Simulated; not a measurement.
# BeLa, r2SCAN: a self-consistent calculation at fixed positions

Program: an electronic-structure code (development build), plane waves with its own PAW datasets. The cell is a known structure type with other elements put in, at an estimated volume. It was generated, and needn't be a real material.

## Input

Lengths are in Å, energies in eV and positions fractional. Keys for the starting density, mixing and convergence are left out.

```yaml
crystal:
  lattice:
    - [3.710116, 0.0, 0.0]
    - [0.0, 3.710116, 0.0]
    - [0.0, 0.0, 3.710116]
  atoms:
    - { symbol: Be, position: [0.5, 0.5, 0.5] }
    - { symbol: La, position: [0.0, 0.0, 0.0] }
kpoints:
  mp_grid: { grid: [5, 5, 5], shift: [0.0, 0.0, 0.0] }
magnetization:
  spin_polarized: false
scf:
  occupations: { method: tetrahedron }
  lower_state_search: "off"
hamiltonian:
  pseudopotentials: { kind: paw }
  xc: r2scan
basis:
  ecutwfc: 500
```

## Result

- Free energy: -6357.5688 eV per cell, -3178.7844 eV per atom (its zero depends on the PAW datasets)
- Valence electrons: 13
- k-points at the start of the run: 10
- Spin: not polarised

Electrons near each atom are the smooth valence density's integral over a sphere (radii in Å: Be 1.31, La 1.40). The spheres may overlap, only waves up to 11 Å⁻¹ are summed, and the values aren't ionic charges.

| Atom | Electrons |
|---|---|
| Be 1 | 1.45 |
| La 2 | 8.19 |

Long-wave Fourier components of the smooth valence density, as its integral over the cell times exp(-iG·r), in electrons:

| h k l | d, Å | Re | Im |
|---|---|---|---|
| 0 0 1 | 3.710 | 4.49 | 0.00 |
| 0 1 0 | 3.710 | 4.49 | 0.00 |
| 1 0 0 | 3.710 | 4.49 | 0.00 |
| 0 1 1 | 2.623 | 3.31 | 0.00 |
| 0 1 -1 | 2.623 | 3.31 | 0.00 |
| 1 0 1 | 2.623 | 3.31 | 0.00 |
| 1 0 -1 | 2.623 | 3.31 | 0.00 |
| 1 1 0 | 2.623 | 3.31 | 0.00 |
| 1 -1 0 | 2.623 | 3.31 | 0.00 |
| 1 1 1 | 2.142 | 1.91 | 0.00 |
| 1 1 -1 | 2.142 | 1.91 | 0.00 |
| 1 -1 1 | 2.142 | 1.91 | 0.00 |
| 1 -1 -1 | 2.142 | 1.91 | 0.00 |
| 0 0 2 | 1.855 | 0.96 | 0.00 |

This state isn't known to be the ground state.
